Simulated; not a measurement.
# O6Cu3LuBa2, PBE: a self-consistent calculation at fixed positions

Program: an electronic-structure code (development build), plane waves with its own PAW datasets. The cell is strained, with displaced atoms. It was generated, and needn't be a real material.

## Input

Lengths are in Å, energies in eV and positions fractional. Keys for the starting density, mixing and convergence are left out.

```yaml
crystal:
  lattice:
    - [3.777466, -0.000235, 0.008377]
    - [-0.000235, 3.778419, 0.007887]
    - [0.025832, 0.024321, 11.676158]
  atoms:
    - { symbol: O, position: [0.997143, 0.985928, 0.1553] }
    - { symbol: O, position: [0.991268, 0.00494, 0.844265] }
    - { symbol: Cu, position: [0.023774, 0.001997, 0.367508] }
    - { symbol: Cu, position: [0.019827, 0.992128, 0.646742] }
    - { symbol: Lu, position: [0.513375, 0.509168, 0.506434] }
    - { symbol: Ba, position: [0.503124, 0.507592, 0.18603] }
    - { symbol: Ba, position: [0.511517, 0.485913, 0.801311] }
    - { symbol: Cu, position: [0.989805, 0.992982, 0.003509] }
    - { symbol: O, position: [0.028873, 0.51407, 0.380423] }
    - { symbol: O, position: [0.505698, 0.983333, 0.386377] }
    - { symbol: O, position: [0.006774, 0.525759, 0.613843] }
    - { symbol: O, position: [0.516501, 0.000605, 0.615785] }
kpoints:
  mp_grid: { grid: [5, 5, 2], shift: [0.0, 0.0, 0.0] }
magnetization:
  spin_polarized: false
scf:
  occupations: { method: fermi_dirac }
  lower_state_search: "off"
hamiltonian:
  pseudopotentials: { kind: paw }
  xc: pbe
basis:
  ecutwfc: 420
```

## Result

- Free energy: -49918.3964 eV per cell, -4159.8664 eV per atom (its zero depends on the PAW datasets)
- Energy extrapolated to zero smearing: -49918.3634 eV per cell
- Valence electrons: 138
- k-points at the start of the run: 26
- Spin: not polarised

Electrons near each atom are the smooth valence density's integral over a sphere (radii in Å: O 0.95, Cu 1.40, Lu 1.40, Ba 1.40). The spheres may overlap, only waves up to 11 Å⁻¹ are summed, and the values aren't ionic charges.

| Atom | Electrons |
|---|---|
| O 1 | 5.68 |
| O 2 | 5.64 |
| Cu 3 | 19.52 |
| Cu 4 | 19.49 |
| Lu 5 | 23.16 |
| Ba 6 | 7.39 |
| Ba 7 | 7.45 |
| Cu 8 | 19.18 |
| O 9 | 5.72 |
| O 10 | 5.73 |
| O 11 | 5.77 |
| O 12 | 5.75 |

Long-wave Fourier components of the smooth valence density, as its integral over the cell times exp(-iG·r), in electrons:

| h k l | d, Å | Re | Im |
|---|---|---|---|
| 0 0 1 | 11.676 | -33.9 | 1.79 |
| 0 0 2 | 5.838 | 20.7 | -2.83 |
| 0 0 3 | 3.892 | 16.7 | -3.33 |
| 0 1 0 | 3.778 | 28.6 | 4.26 |
| 1 0 0 | 3.777 | 28.2 | -1.27 |
| 0 1 1 | 3.599 | 17.3 | -1.99 |
| 1 0 1 | 3.599 | 16.0 | 2.38 |
| 0 1 -1 | 3.591 | 16.4 | -1.84 |
| 1 0 -1 | 3.589 | 18.5 | 3.18 |
| 0 1 2 | 3.178 | -4.09 | 3.34 |
| 1 0 2 | 3.178 | -4.93 | 4.33 |
| 0 1 -2 | 3.166 | -7.47 | 0.14 |
| 1 0 -2 | 3.165 | -7.48 | 1.16 |
| 0 0 4 | 2.919 | -18.0 | 0.45 |

This state isn't known to be the ground state.
